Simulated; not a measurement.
# Ba2Y2Ag2Te6, PBE: a self-consistent calculation at fixed positions

Program: an electronic-structure code (development build), plane waves with its own PAW datasets. The cell is strained, with displaced atoms. It was generated, and needn't be a real material.

## Input

Lengths are in Å, energies in eV and positions fractional. Keys for the starting density, mixing and convergence are left out.

```yaml
crystal:
  lattice:
    - [4.457376, -0.027443, -0.04981]
    - [2.274216, -7.411829, -0.16797]
    - [0.126114, -0.218333, -11.41708]
  atoms:
    - { symbol: Ba, position: [0.769882, 0.478538, 0.760422] }
    - { symbol: Ba, position: [0.232098, 0.506739, 0.244449] }
    - { symbol: "Y", position: [0.006255, 0.991419, 0.003229] }
    - { symbol: "Y", position: [0.004883, 0.00871, 0.501825] }
    - { symbol: Ag, position: [0.406545, 0.08949, 0.746783] }
    - { symbol: Ag, position: [0.517567, 0.935031, 0.245653] }
    - { symbol: Te, position: [0.356068, 0.266088, 0.952601] }
    - { symbol: Te, position: [0.611582, 0.705797, 0.443497] }
    - { symbol: Te, position: [0.674918, 0.704489, 0.05822] }
    - { symbol: Te, position: [0.318953, 0.275155, 0.561858] }
    - { symbol: Te, position: [0.054512, 0.836791, 0.750531] }
    - { symbol: Te, position: [0.970038, 0.150545, 0.2492] }
kpoints:
  mp_grid: { grid: [4, 3, 2], shift: [0.0, 0.0, 0.5] }
magnetization:
  spin_polarized: false
scf:
  occupations: { method: fermi_dirac }
  lower_state_search: "off"
hamiltonian:
  pseudopotentials: { kind: paw }
  xc: pbe
basis:
  ecutwfc: 420
```

## Result

- Free energy: -76671.5421 eV per cell, -6389.2952 eV per atom (its zero depends on the PAW datasets)
- Energy extrapolated to zero smearing: -76671.5400 eV per cell
- Valence electrons: 176
- k-points at the start of the run: 12
- Spin: not polarised

Electrons near each atom are the smooth valence density's integral over a sphere (radii in Å: Ba 1.40, Y 1.40, Ag 1.40, Te 1.40). The spheres may overlap, only waves up to 11 Å⁻¹ are summed, and the values aren't ionic charges.

| Atom | Electrons |
|---|---|
| Ba 1 | 7.36 |
| Ba 2 | 7.37 |
| Y 3 | 8.78 |
| Y 4 | 8.78 |
| Ag 5 | 18.21 |
| Ag 6 | 18.18 |
| Te 7 | 14.24 |
| Te 8 | 14.18 |
| Te 9 | 14.23 |
| Te 10 | 14.31 |
| Te 11 | 14.22 |
| Te 12 | 14.32 |

Long-wave Fourier components of the smooth valence density, as its integral over the cell times exp(-iG·r), in electrons:

| h k l | d, Å | Re | Im |
|---|---|---|---|
| 0 0 1 | 11.409 | 1.55 | -0.61 |
| 0 1 0 | 7.394 | 38.0 | -3.33 |
| 0 1 1 | 6.316 | 12.8 | -0.01 |
| 0 1 -1 | 6.099 | -12.6 | 1.26 |
| 0 0 2 | 5.704 | -16.3 | -3.87 |
| 0 1 2 | 4.602 | -24.0 | -0.31 |
| 0 1 -2 | 4.435 | -20.9 | 2.45 |
| 1 1 0 | 4.281 | -30.4 | -10.3 |
| 1 0 0 | 4.253 | -16.4 | -11.0 |
| 1 1 1 | 4.051 | -23.1 | 3.51 |
| 1 0 1 | 3.998 | 19.9 | 6.99 |
| 1 0 -1 | 3.972 | -17.8 | 1.04 |
| 1 1 -1 | 3.966 | 18.0 | 5.78 |
| 0 0 3 | 3.803 | 0.23 | -0.87 |

This state isn't known to be the ground state.
